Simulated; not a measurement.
# Cs2I2Ag2Br2, r2SCAN: a self-consistent calculation at fixed positions

Program: an electronic-structure code (development build), plane waves with its own PAW datasets. The cell is a known structure type with other elements put in, at an estimated volume. It was generated, and needn't be a real material.

## Input

Lengths are in Å, energies in eV and positions fractional. Keys for the starting density, mixing and convergence are left out.

```yaml
crystal:
  lattice:
    - [4.97286, 0.0, 0.0]
    - [2.48643, -8.060362, 0.0]
    - [0.0, 0.0, -7.862388]
  atoms:
    - { symbol: Cs, position: [0.39647, 0.20706, 0.25] }
    - { symbol: Cs, position: [0.60353, 0.79294, 0.75] }
    - { symbol: I, position: [0.29755, 0.4049, 0.75] }
    - { symbol: I, position: [0.70245, 0.5951, 0.25] }
    - { symbol: Ag, position: [0.88317, 0.23366, 0.75] }
    - { symbol: Ag, position: [0.11683, 0.76634, 0.25] }
    - { symbol: Br, position: [0.0, 0.0, 0.5] }
    - { symbol: Br, position: [0.0, 0.0, 0.0] }
kpoints:
  mp_grid: { grid: [4, 3, 3], shift: [0.5, 0.5, 0.5] }
magnetization:
  spin_polarized: false
scf:
  occupations: { method: fermi_dirac }
  lower_state_search: "off"
hamiltonian:
  pseudopotentials: { kind: paw }
  xc: r2scan
basis:
  ecutwfc: 500
```

## Result

- Free energy: -47230.9025 eV per cell, -5903.8628 eV per atom (its zero depends on the PAW datasets)
- Energy extrapolated to zero smearing: -47230.9025 eV per cell
- Valence electrons: 104
- k-points at the start of the run: 12
- Spin: not polarised

Electrons near each atom are the smooth valence density's integral over a sphere (radii in Å: Cs 1.40, I 1.40, Ag 1.40, Br 1.40). The spheres may overlap, only waves up to 11 Å⁻¹ are summed, and the values aren't ionic charges.

| Atom | Electrons |
|---|---|
| Cs 1 | 6.68 |
| Cs 2 | 6.68 |
| I 3 | 15.11 |
| I 4 | 15.11 |
| Ag 5 | 17.95 |
| Ag 6 | 17.95 |
| Br 7 | 6.15 |
| Br 8 | 6.15 |

Long-wave Fourier components of the smooth valence density, as its integral over the cell times exp(-iG·r), in electrons:

| h k l | d, Å | Re | Im |
|---|---|---|---|
| 0 1 0 | 8.060 | -5.79 | 0.00 |
| 0 1 1 | 5.628 | 37.4 | 0.00 |
| 0 1 -1 | 5.628 | -37.4 | 0.00 |
| 1 0 0 | 4.752 | 16.9 | 0.00 |
| 1 1 0 | 4.752 | 16.9 | 0.00 |
| 1 0 1 | 4.067 | -1.78 | 0.00 |
| 1 0 -1 | 4.067 | 1.78 | 0.00 |
| 1 1 1 | 4.067 | 1.78 | 0.00 |
| 1 1 -1 | 4.067 | -1.78 | 0.00 |
| 0 2 0 | 4.030 | -19.4 | 0.00 |
| 0 0 2 | 3.931 | -54.7 | 0.00 |
| 1 2 0 | 3.650 | 12.5 | 0.00 |
| 1 -1 0 | 3.650 | 12.5 | 0.00 |
| 0 2 1 | 3.587 | -20.1 | 0.00 |

This state isn't known to be the ground state.
